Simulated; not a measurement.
# In8Pt2Yb2, a composed functional: a self-consistent calculation at fixed positions

Program: an electronic-structure code (development build), plane waves with its own PAW datasets. The cell is strained, with displaced atoms. It was generated, and needn't be a real material.

## Input

Lengths are in Å, energies in eV and positions fractional. Keys for the starting density, mixing and convergence are left out.

```yaml
crystal:
  lattice:
    - [4.547889, 0.032907, -0.00687]
    - [2.212683, -8.429058, -0.022339]
    - [0.011616, -0.01717, -7.737809]
  atoms:
    - { symbol: In, position: [0.476667, 0.997389, 0.998259] }
    - { symbol: In, position: [0.505263, 0.013401, 0.509201] }
    - { symbol: Pt, position: [0.793892, 0.449482, 0.747995] }
    - { symbol: Pt, position: [0.214624, 0.546237, 0.254277] }
    - { symbol: In, position: [0.312348, 0.354265, 0.9499] }
    - { symbol: In, position: [0.67817, 0.636385, 0.451881] }
    - { symbol: In, position: [0.699386, 0.623767, 0.047497] }
    - { symbol: In, position: [0.304158, 0.38206, 0.545788] }
    - { symbol: Yb, position: [0.141991, 0.740441, 0.756077] }
    - { symbol: Yb, position: [0.872066, 0.254602, 0.2503] }
    - { symbol: In, position: [0.957807, 0.116539, 0.758598] }
    - { symbol: In, position: [0.078388, 0.855396, 0.259216] }
kpoints:
  mp_grid: { grid: [4, 2, 3], shift: [0.5, 0.0, 0.0] }
magnetization:
  spin_polarized: false
scf:
  occupations: { method: fermi_dirac }
  lower_state_search: "off"
hamiltonian:
  pseudopotentials: { kind: paw }
  xc: { exchange: { rpbe: 0.6, slater: 0.4 }, correlation: pbe }
basis:
  ecutwfc: 420
```

## Result

- Free energy: -96319.1480 eV per cell, -8026.5957 eV per atom (its zero depends on the PAW datasets)
- Energy extrapolated to zero smearing: -96319.0134 eV per cell
- Valence electrons: 188
- k-points at the start of the run: 12
- Spin: not polarised

Electrons near each atom are the smooth valence density's integral over a sphere (radii in Å: In 1.40, Pt 1.40, Yb 1.40). The spheres may overlap, only waves up to 11 Å⁻¹ are summed, and the values aren't ionic charges.

| Atom | Electrons |
|---|---|
| In 1 | 11.39 |
| In 2 | 11.38 |
| Pt 3 | 16.98 |
| Pt 4 | 17.04 |
| In 5 | 11.48 |
| In 6 | 11.50 |
| In 7 | 11.49 |
| In 8 | 11.54 |
| Yb 9 | 21.94 |
| Yb 10 | 21.92 |
| In 11 | 11.44 |
| In 12 | 11.45 |

Long-wave Fourier components of the smooth valence density, as its integral over the cell times exp(-iG·r), in electrons:

| h k l | d, Å | Re | Im |
|---|---|---|---|
| 0 1 0 | 8.445 | -26.5 | 0.04 |
| 0 0 1 | 7.738 | 0.05 | 0.83 |
| 0 1 1 | 5.718 | -5.98 | 0.96 |
| 0 1 -1 | 5.692 | 8.85 | -2.41 |
| 1 0 0 | 4.407 | 17.0 | -4.67 |
| 1 1 0 | 4.375 | 11.0 | -2.00 |
| 0 2 0 | 4.222 | -0.65 | -2.36 |
| 0 0 2 | 3.869 | -33.5 | 3.52 |
| 1 0 1 | 3.833 | 6.69 | -1.31 |
| 1 0 -1 | 3.827 | -4.57 | -0.64 |
| 1 1 1 | 3.815 | -2.34 | -3.58 |
| 1 1 -1 | 3.802 | 0.60 | -2.41 |
| 0 2 1 | 3.713 | -6.66 | 3.66 |
| 0 2 -1 | 3.700 | 1.93 | -2.87 |

This state isn't known to be the ground state.
